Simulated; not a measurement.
# PdCs2Cl6, PBEsol: a self-consistent calculation at fixed positions

Program: an electronic-structure code (development build), plane waves with its own PAW datasets. The cell is a known structure type with other elements put in, at an estimated volume. It was generated, and needn't be a real material.

## Input

Lengths are in Å, energies in eV and positions fractional. Keys for the starting density, mixing and convergence are left out.

```yaml
crystal:
  lattice:
    - [0.0, 5.042665, 5.042665]
    - [5.042665, 0.0, 5.042665]
    - [5.042665, 5.042665, 0.0]
  atoms:
    - { symbol: Pd, position: [0.0, 0.0, 0.0] }
    - { symbol: Cs, position: [0.25, 0.25, 0.25] }
    - { symbol: Cs, position: [0.75, 0.75, 0.75] }
    - { symbol: Cl, position: [0.77, 0.23, 0.23] }
    - { symbol: Cl, position: [0.23, 0.77, 0.23] }
    - { symbol: Cl, position: [0.23, 0.77, 0.77] }
    - { symbol: Cl, position: [0.77, 0.23, 0.77] }
    - { symbol: Cl, position: [0.23, 0.23, 0.77] }
    - { symbol: Cl, position: [0.77, 0.77, 0.23] }
kpoints:
  mp_grid: { grid: [3, 3, 3], shift: [0.0, 0.0, 0.0] }
magnetization:
  spin_polarized: true
  magnetic_field: 20.36
scf:
  occupations: { method: fermi_dirac, width: 0.0526 }
hamiltonian:
  pseudopotentials: { kind: paw }
  xc: pbesol
basis:
  ecutwfc: 420
```

## Result

- Free energy: -24454.1917 eV per cell, -2717.1324 eV per atom (its zero depends on the PAW datasets)
- Energy extrapolated to zero smearing: -24454.1917 eV per cell
- Valence electrons: 78
- k-points at the start of the run: 4
- Spin: collinear, with every site's spin moment under 0.01 μB

Electrons near each atom are the smooth valence density's integral over a sphere (radii in Å: Pd 1.40, Cs 1.40, Cl 1.28). The spheres may overlap, only waves up to 11 Å⁻¹ are summed, and the values aren't ionic charges.

| Atom | Electrons |
|---|---|
| Pd 1 | 17.54 |
| Cs 2 | 6.69 |
| Cs 3 | 6.69 |
| Cl 4 | 6.18 |
| Cl 5 | 6.18 |
| Cl 6 | 6.18 |
| Cl 7 | 6.18 |
| Cl 8 | 6.18 |
| Cl 9 | 6.18 |

Long-wave Fourier components of the smooth valence density, as its integral over the cell times exp(-iG·r), in electrons:

| h k l | d, Å | Re | Im |
|---|---|---|---|
| 0 0 1 | 5.823 | 20.1 | 0.00 |
| 0 1 0 | 5.823 | 20.1 | 0.00 |
| 1 0 0 | 5.823 | 20.1 | 0.00 |
| 1 1 1 | 5.823 | 20.1 | 0.00 |
| 0 1 1 | 5.043 | 14.5 | 0.00 |
| 1 0 1 | 5.043 | 14.5 | 0.00 |
| 1 1 0 | 5.043 | 14.5 | 0.00 |
| 1 2 1 | 3.566 | 12.7 | 0.00 |
| 2 1 1 | 3.566 | 12.7 | 0.00 |
| 0 1 -1 | 3.566 | 12.7 | 0.00 |
| 1 0 -1 | 3.566 | 12.7 | 0.00 |
| 1 1 2 | 3.566 | 12.7 | 0.00 |
| 1 -1 0 | 3.566 | 12.7 | 0.00 |
| 0 1 2 | 3.041 | 10.7 | 0.00 |

This state isn't known to be the ground state.
